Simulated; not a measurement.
# YIr2Si2, PBE: a self-consistent calculation at fixed positions

Program: an electronic-structure code (development build), plane waves with its own PAW datasets. The cell is strained, with displaced atoms. It was generated, and needn't be a real material.

## Input

Lengths are in Å, energies in eV and positions fractional. Keys for the starting density, mixing and convergence are left out.

```yaml
crystal:
  lattice:
    - [0.00566, 4.172987, 0.004606]
    - [4.176971, 0.00566, 0.000306]
    - [2.090941, 2.083692, -5.037736]
  atoms:
    - { symbol: "Y", position: [0.987768, 0.974604, 0.017817] }
    - { symbol: Ir, position: [0.765584, 0.225848, 0.484181] }
    - { symbol: Ir, position: [0.226767, 0.716536, 0.491928] }
    - { symbol: Si, position: [0.387766, 0.358792, 0.261159] }
    - { symbol: Si, position: [0.596567, 0.603686, 0.767314] }
kpoints:
  mp_grid: { grid: [5, 5, 4], shift: [0.5, 0.0, 0.5] }
magnetization:
  spin_polarized: false
scf:
  occupations: { method: fermi_dirac }
  lower_state_search: "off"
hamiltonian:
  pseudopotentials: { kind: paw }
  xc: pbe
basis:
  ecutwfc: 420
```

## Result

- Free energy: -28995.8606 eV per cell, -5799.1721 eV per atom (its zero depends on the PAW datasets)
- Energy extrapolated to zero smearing: -28995.8327 eV per cell
- Valence electrons: 53
- k-points at the start of the run: 50
- Spin: not polarised

Electrons near each atom are the smooth valence density's integral over a sphere (radii in Å: Y 1.40, Ir 1.40, Si 1.40). The spheres may overlap, only waves up to 11 Å⁻¹ are summed, and the values aren't ionic charges.

| Atom | Electrons |
|---|---|
| Y 1 | 8.81 |
| Ir 2 | 16.16 |
| Ir 3 | 16.15 |
| Si 4 | 4.09 |
| Si 5 | 3.65 |

Long-wave Fourier components of the smooth valence density, as its integral over the cell times exp(-iG·r), in electrons:

| h k l | d, Å | Re | Im |
|---|---|---|---|
| 0 0 1 | 5.040 | -19.6 | -3.04 |
| 0 1 0 | 3.859 | 3.26 | 0.62 |
| 1 0 0 | 3.859 | 6.72 | 0.44 |
| 0 1 1 | 3.859 | 4.18 | 0.27 |
| 1 0 1 | 3.853 | 2.02 | -0.38 |
| 1 1 1 | 2.956 | -11.6 | -4.66 |
| 1 -1 0 | 2.948 | -12.2 | 2.52 |
| 1 0 -1 | 2.620 | 2.60 | 1.06 |
| 0 1 -1 | 2.618 | 6.02 | 1.45 |
| 0 1 2 | 2.618 | 5.59 | -0.25 |
| 1 0 2 | 2.614 | 6.53 | -0.57 |
| 1 1 0 | 2.552 | 20.3 | 4.38 |
| 1 1 2 | 2.548 | 19.4 | 5.80 |
| 1 -1 -1 | 2.546 | 20.3 | -3.65 |

This state isn't known to be the ground state.
